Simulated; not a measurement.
# N2Ge2Ca6, r2SCAN: a self-consistent calculation at fixed positions

Program: an electronic-structure code (development build), plane waves with its own PAW datasets. The cell is strained, with displaced atoms. It was generated, and needn't be a real material.

## Input

Lengths are in Å, energies in eV and positions fractional. Keys for the starting density, mixing and convergence are left out.

```yaml
crystal:
  lattice:
    - [9.26442, 0.329921, 0.225416]
    - [0.164961, 4.705646, 0.024252]
    - [0.112708, 0.024252, 4.704751]
  atoms:
    - { symbol: "N", position: [0.243937, 0.501694, 0.498082] }
    - { symbol: "N", position: [0.734562, 0.495621, 0.509328] }
    - { symbol: Ge, position: [0.008187, 0.993292, 0.987115] }
    - { symbol: Ge, position: [0.508983, 0.016251, 0.017131] }
    - { symbol: Ca, position: [0.00241, 0.503319, 0.488023] }
    - { symbol: Ca, position: [0.498581, 0.516435, 0.506453] }
    - { symbol: Ca, position: [0.249299, 0.996547, 0.494058] }
    - { symbol: Ca, position: [0.736042, 0.009813, 0.520222] }
    - { symbol: Ca, position: [0.253446, 0.511788, 0.993369] }
    - { symbol: Ca, position: [0.749406, 0.501336, 0.002095] }
kpoints:
  mp_grid: { grid: [2, 4, 4], shift: [0.5, 0.5, 0.5] }
magnetization:
  spin_polarized: false
scf:
  occupations: { method: fermi_dirac }
  lower_state_search: "off"
hamiltonian:
  pseudopotentials: { kind: paw }
  xc: r2scan
basis:
  ecutwfc: 500
```

## Result

- Free energy: -20313.4351 eV per cell, -2031.3435 eV per atom (its zero depends on the PAW datasets)
- Energy extrapolated to zero smearing: -20313.3132 eV per cell
- Valence electrons: 98
- k-points at the start of the run: 16
- Spin: not polarised

Electrons near each atom are the smooth valence density's integral over a sphere (radii in Å: N 1.02, Ge 1.40, Ca 1.40). The spheres may overlap, only waves up to 11 Å⁻¹ are summed, and the values aren't ionic charges.

| Atom | Electrons |
|---|---|
| N 1 | 4.89 |
| N 2 | 4.88 |
| Ge 3 | 12.85 |
| Ge 4 | 12.89 |
| Ca 5 | 8.59 |
| Ca 6 | 8.68 |
| Ca 7 | 8.62 |
| Ca 8 | 8.62 |
| Ca 9 | 8.61 |
| Ca 10 | 8.60 |

Long-wave Fourier components of the smooth valence density, as its integral over the cell times exp(-iG·r), in electrons:

| h k l | d, Å | Re | Im |
|---|---|---|---|
| 1 0 0 | 9.239 | -1.30 | -0.20 |
| 0 0 1 | 4.700 | -0.36 | 0.52 |
| 0 1 0 | 4.697 | -0.36 | 0.45 |
| 2 0 0 | 4.620 | -0.19 | -5.02 |
| 1 1 0 | 4.311 | 1.21 | 1.31 |
| 1 0 1 | 4.273 | -0.27 | 1.58 |
| 1 0 -1 | 4.111 | 1.68 | -0.90 |
| 1 -1 0 | 4.073 | -1.44 | -0.93 |
| 2 1 0 | 3.416 | 16.2 | -2.50 |
| 2 0 1 | 3.376 | 16.1 | -1.13 |
| 0 1 1 | 3.335 | 16.1 | -0.42 |
| 0 1 -1 | 3.310 | 16.2 | -0.68 |
| 1 1 1 | 3.225 | -0.51 | 4.43 |
| 2 0 -1 | 3.219 | 15.5 | 1.55 |

This state isn't known to be the ground state.
